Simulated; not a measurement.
# Sm4Fe2InGe4, PBE: a self-consistent calculation at fixed positions

Program: an electronic-structure code (development build), plane waves with its own PAW datasets. The cell is a known structure type with other elements put in, then strained and with its atoms displaced. It was generated, and needn't be a real material.

## Input

Lengths are in Å, energies in eV and positions fractional. Keys for the starting density, mixing and convergence are left out.

```yaml
crystal:
  lattice:
    - [0.016601, 4.42799, -0.006536]
    - [8.097228, -2.183307, -0.028919]
    - [2.177358, 0.018576, -6.973215]
  atoms:
    - { symbol: Sm, position: [0.346844, 0.699601, 0.934612] }
    - { symbol: Sm, position: [0.636402, 0.291948, 0.071097] }
    - { symbol: Sm, position: [0.609214, 0.165855, 0.6146] }
    - { symbol: Sm, position: [0.382345, 0.833396, 0.372536] }
    - { symbol: Fe, position: [0.234785, 0.446018, 0.370763] }
    - { symbol: Fe, position: [0.792948, 0.574635, 0.613672] }
    - { symbol: In, position: [0.986498, 0.989732, 0.013616] }
    - { symbol: Ge, position: [0.118307, 0.129685, 0.340929] }
    - { symbol: Ge, position: [0.906996, 0.847269, 0.655441] }
    - { symbol: Ge, position: [0.206691, 0.427186, 0.714663] }
    - { symbol: Ge, position: [0.798526, 0.577982, 0.281853] }
kpoints:
  mp_grid: { grid: [4, 3, 3], shift: [0.0, 0.0, 0.0] }
magnetization:
  spin_polarized: false
scf:
  occupations: { method: fermi_dirac }
  lower_state_search: "off"
hamiltonian:
  pseudopotentials: { kind: paw }
  xc: pbe
basis:
  ecutwfc: 420
```

## Result

- Free energy: -64704.6349 eV per cell, -5882.2395 eV per atom (its zero depends on the PAW datasets)
- Energy extrapolated to zero smearing: -64703.0252 eV per cell
- Valence electrons: 165
- k-points at the start of the run: 19
- Spin: not polarised

Electrons near each atom are the smooth valence density's integral over a sphere (radii in Å: Sm 1.40, Fe 1.40, In 1.40, Ge 1.40). The spheres may overlap, only waves up to 11 Å⁻¹ are summed, and the values aren't ionic charges.

| Atom | Electrons |
|---|---|
| Sm 1 | 13.69 |
| Sm 2 | 13.68 |
| Sm 3 | 13.65 |
| Sm 4 | 13.72 |
| Fe 5 | 15.61 |
| Fe 6 | 15.71 |
| In 7 | 11.45 |
| Ge 8 | 13.04 |
| Ge 9 | 13.07 |
| Ge 10 | 12.99 |
| Ge 11 | 13.07 |

Long-wave Fourier components of the smooth valence density, as the integral over the cell of the density times exp(-iG·r), in electrons:

| h k l | d, Å | Re | Im |
|---|---|---|---|
| 0 1 0 | 7.727 | -16.6 | 3.98 |
| 0 0 1 | 6.965 | -24.6 | -3.56 |
| 0 1 1 | 6.184 | 2.13 | -2.52 |
| 0 1 -1 | 4.537 | 17.0 | 0.17 |
| 1 0 0 | 4.264 | 7.82 | -2.39 |
| 1 -1 0 | 4.250 | 7.13 | -4.17 |
| 0 2 1 | 3.917 | -17.3 | -1.06 |
| 0 2 0 | 3.864 | 6.85 | -3.21 |
| 1 0 1 | 3.784 | -16.1 | 2.10 |
| 1 -1 -1 | 3.764 | -2.05 | 4.48 |
| 0 1 2 | 3.609 | 5.40 | -0.84 |
| 1 -1 1 | 3.505 | -6.21 | 1.67 |
| 1 0 -1 | 3.505 | 5.03 | -1.54 |
| 0 0 2 | 3.482 | -4.07 | -2.32 |

This state isn't known to be the ground state. Spin polarisation was switched off, and a magnetic state may lie much lower.
